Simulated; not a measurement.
# Al2HgS4, LDA: a self-consistent calculation at fixed positions

Program: an electronic-structure code (development build), plane waves with its own PAW datasets. The cell is a known structure type with other elements put in, at an estimated volume, with no exact symmetry. It was generated, and needn't be a real material.

## Input

Lengths are in Å, energies in eV and positions fractional. Keys for the starting density, mixing and convergence are left out.

```yaml
crystal:
  lattice:
    - [0.02221909, 5.59497913, -0.07330157]
    - [5.47461723, 0.02221909, -0.11815966]
    - [2.85958131, 2.87755991, -5.13846068]
  atoms:
    - { symbol: Al, position: [0.784571, 0.267829, 0.48069] }
    - { symbol: Hg, position: [0.986366, 0.990573, 0.01825] }
    - { symbol: S, position: [0.437318, 0.386218, 0.725377] }
    - { symbol: S, position: [0.610315, 0.14752, 0.248671] }
    - { symbol: S, position: [0.836722, 0.852465, 0.711393] }
    - { symbol: S, position: [0.155904, 0.615905, 0.267156] }
    - { symbol: Al, position: [0.482126, 0.502738, 0.985888] }
kpoints:
  mp_grid: { grid: [4, 4, 4], shift: [0.0, 0.0, 0.0] }
magnetization:
  spin_polarized: false
scf:
  occupations: { method: fermi_dirac }
  lower_state_search: "off"
hamiltonian:
  pseudopotentials: { kind: paw }
  xc: lda
basis:
  ecutwfc: 420
```

## Result

- Free energy: -18031.5586 eV per cell, -2575.9369 eV per atom (its zero depends on the PAW datasets)
- Energy extrapolated to zero smearing: -18031.5586 eV per cell
- Valence electrons: 50
- k-points at the start of the run: 36
- Spin: not polarised

Electrons near each atom are the smooth valence density's integral over a sphere (radii in Å: Al 1.40, Hg 1.40, S 1.32). The spheres may overlap, only waves up to 11 Å⁻¹ are summed, and the values aren't ionic charges.

| Atom | Electrons |
|---|---|
| Al 1 | 2.55 |
| Hg 2 | 18.63 |
| S 3 | 5.49 |
| S 4 | 5.39 |
| S 5 | 5.47 |
| S 6 | 5.44 |
| Al 7 | 2.70 |

Long-wave Fourier components of the smooth valence density, as its integral over the cell times exp(-iG·r), in electrons:

| h k l | d, Å | Re | Im |
|---|---|---|---|
| 0 0 1 | 5.038 | 14.2 | -1.99 |
| 1 0 1 | 4.946 | 11.8 | -3.34 |
| 0 1 1 | 4.898 | 13.9 | -0.41 |
| 1 0 0 | 4.836 | 12.3 | 3.96 |
| 0 1 0 | 4.722 | 13.3 | -0.32 |
| 1 1 1 | 3.925 | 15.6 | -1.26 |
| 1 -1 0 | 3.897 | 14.8 | -0.11 |
| 1 1 2 | 3.174 | 14.9 | -11.5 |
| 1 -1 -1 | 3.101 | 12.3 | -9.10 |
| 1 -1 1 | 3.064 | 13.5 | 9.45 |
| 1 1 0 | 3.024 | 14.0 | 11.9 |
| 0 1 2 | 2.919 | 12.6 | -2.84 |
| 1 0 2 | 2.914 | 14.4 | -1.68 |
| 1 0 -1 | 2.846 | 12.7 | 2.55 |

This state isn't known to be the ground state.
